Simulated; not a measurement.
# V, PBE with spin-orbit coupling: a self-consistent calculation at fixed positions

Program: an electronic-structure code (development build), plane waves with its own PAW datasets. The cell is a known structure type with other elements put in, at an estimated volume. It was generated, and needn't be a real material.

## Input

Lengths are in Å, energies in eV and positions fractional. Keys for the starting density, mixing and convergence are left out.

```yaml
crystal:
  lattice:
    - [-1.487152, 1.487152, 1.487152]
    - [1.487152, -1.487152, 1.487152]
    - [1.487152, 1.487152, -1.487152]
  atoms:
    - { symbol: V, position: [0.0, 0.0, 0.0], spin: 2, spin_axis: [0.57735, 0.57735, -0.57735] }
kpoints:
  mp_grid: { grid: [8, 8, 8], shift: [0.0, 0.0, 0.0] }
magnetization:
  noncollinear: true
  spin_orbit: true
scf:
  occupations: { method: fermi_dirac }
hamiltonian:
  pseudopotentials: { kind: paw_fr }
  xc: pbe
basis:
  ecutwfc: 420
```

## Result

- Free energy: -2912.5418 eV per cell, -2912.5418 eV per atom (its zero depends on the PAW datasets)
- Energy extrapolated to zero smearing: -2912.5169 eV per cell
- Valence electrons: 13
- k-points at the start of the run: 65
- Spin: spinor wavefunctions, with every site's spin moment under 0.01 μB

Electrons near each atom are the smooth valence density's integral over a sphere (radii in Å: V 1.40). The spheres may overlap, only waves up to 11 Å⁻¹ are summed, and the values aren't ionic charges.

| Atom | Electrons |
|---|---|
| V 1 | 12.58 |

Long-wave Fourier components of the smooth valence density, as its integral over the cell times exp(-iG·r), in electrons:

| h k l | d, Å | Re | Im |
|---|---|---|---|
| 0 0 1 | 2.103 | 6.00 | 0.00 |
| 0 1 0 | 2.103 | 6.00 | 0.00 |
| 0 1 -1 | 2.103 | 6.00 | 0.00 |
| 1 0 0 | 2.103 | 6.00 | 0.00 |
| 1 0 -1 | 2.103 | 6.00 | 0.00 |
| 1 -1 0 | 2.103 | 6.00 | 0.00 |
| 1 1 -1 | 1.487 | 3.68 | 0.00 |
| 1 -1 1 | 1.487 | 3.68 | 0.00 |
| 1 -1 -1 | 1.487 | 3.68 | 0.00 |
| 0 1 1 | 1.214 | 2.33 | 0.00 |
| 0 1 -2 | 1.214 | 2.33 | 0.00 |
| 1 0 1 | 1.214 | 2.33 | 0.00 |
| 1 0 -2 | 1.214 | 2.33 | 0.00 |
| 1 -2 0 | 1.214 | 2.33 | 0.00 |

This state isn't known to be the ground state.
